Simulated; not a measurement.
# Mn2Cr4S8, a composed functional: a self-consistent calculation at fixed positions

Program: an electronic-structure code (development build), plane waves with its own PAW datasets. The cell matches entry 9012044 of the Crystallography Open Database, at 0.986 times its volume per atom.

## Input

Lengths are in Å, energies in eV and positions fractional. Keys for the starting density, mixing and convergence are left out.

```yaml
crystal:
  lattice:
    - [0.0, 5.031141, 5.031141]
    - [5.031141, 0.0, 5.031141]
    - [5.031141, 5.031141, 0.0]
  atoms:
    - { symbol: Mn, position: [0.0, 0.0, 0.0] }
    - { symbol: Mn, position: [0.25, 0.25, 0.25] }
    - { symbol: Cr, position: [0.625, 0.625, 0.625] }
    - { symbol: Cr, position: [0.125, 0.625, 0.625] }
    - { symbol: Cr, position: [0.625, 0.625, 0.125] }
    - { symbol: Cr, position: [0.625, 0.125, 0.625] }
    - { symbol: S, position: [0.3863, 0.3863, 0.3863] }
    - { symbol: S, position: [0.4089, 0.8637, 0.8637] }
    - { symbol: S, position: [0.3863, 0.3863, 0.8411] }
    - { symbol: S, position: [0.8637, 0.4089, 0.8637] }
    - { symbol: S, position: [0.8411, 0.3863, 0.3863] }
    - { symbol: S, position: [0.8637, 0.8637, 0.8637] }
    - { symbol: S, position: [0.3863, 0.8411, 0.3863] }
    - { symbol: S, position: [0.8637, 0.8637, 0.4089] }
kpoints:
  mp_grid: { grid: [3, 3, 3], shift: [0.0, 0.0, 0.0] }
magnetization:
  spin_polarized: false
scf:
  occupations: { method: fermi_dirac }
  lower_state_search: "off"
hamiltonian:
  pseudopotentials: { kind: paw }
  xc: { exchange: r2scan, correlation: pbesol }
basis:
  ecutwfc: 500
```

## Result

- Free energy: -28632.7019 eV per cell, -2045.1930 eV per atom (its zero depends on the PAW datasets)
- Energy extrapolated to zero smearing: -28632.3488 eV per cell
- Valence electrons: 134
- k-points at the start of the run: 4
- Spin: not polarised

Electrons near each atom are the smooth valence density's integral over a sphere (radii in Å: Mn 1.40, Cr 1.40, S 1.32). The spheres may overlap, only waves up to 11 Å⁻¹ are summed, and the values aren't ionic charges.

| Atom | Electrons |
|---|---|
| Mn 1 | 14.30 |
| Mn 2 | 14.30 |
| Cr 3 | 13.41 |
| Cr 4 | 13.41 |
| Cr 5 | 13.41 |
| Cr 6 | 13.41 |
| S 7 | 5.48 |
| S 8 | 5.48 |
| S 9 | 5.48 |
| S 10 | 5.48 |
| S 11 | 5.48 |
| S 12 | 5.48 |
| S 13 | 5.48 |
| S 14 | 5.48 |

Long-wave Fourier components of the smooth valence density, as its integral over the cell times exp(-iG·r), in electrons:

| h k l | d, Å | Re | Im |
|---|---|---|---|
| 0 0 1 | 5.809 | -6.99 | 6.99 |
| 0 1 0 | 5.809 | -6.99 | 6.99 |
| 1 0 0 | 5.809 | -6.99 | 6.99 |
| 1 1 1 | 5.809 | -6.99 | -6.99 |
| 1 2 1 | 3.558 | 23.1 | 0.00 |
| 2 1 1 | 3.558 | 23.1 | 0.00 |
| 0 1 -1 | 3.558 | 23.1 | 0.00 |
| 1 0 -1 | 3.558 | 23.1 | 0.00 |
| 1 1 2 | 3.558 | 23.1 | 0.00 |
| 1 -1 0 | 3.558 | 23.1 | 0.00 |
| 0 1 2 | 3.034 | 23.2 | 23.2 |
| 0 2 1 | 3.034 | 23.2 | 23.2 |
| 1 0 2 | 3.034 | 23.2 | 23.2 |
| 1 2 2 | 3.034 | 23.2 | -23.2 |

This state isn't known to be the ground state.
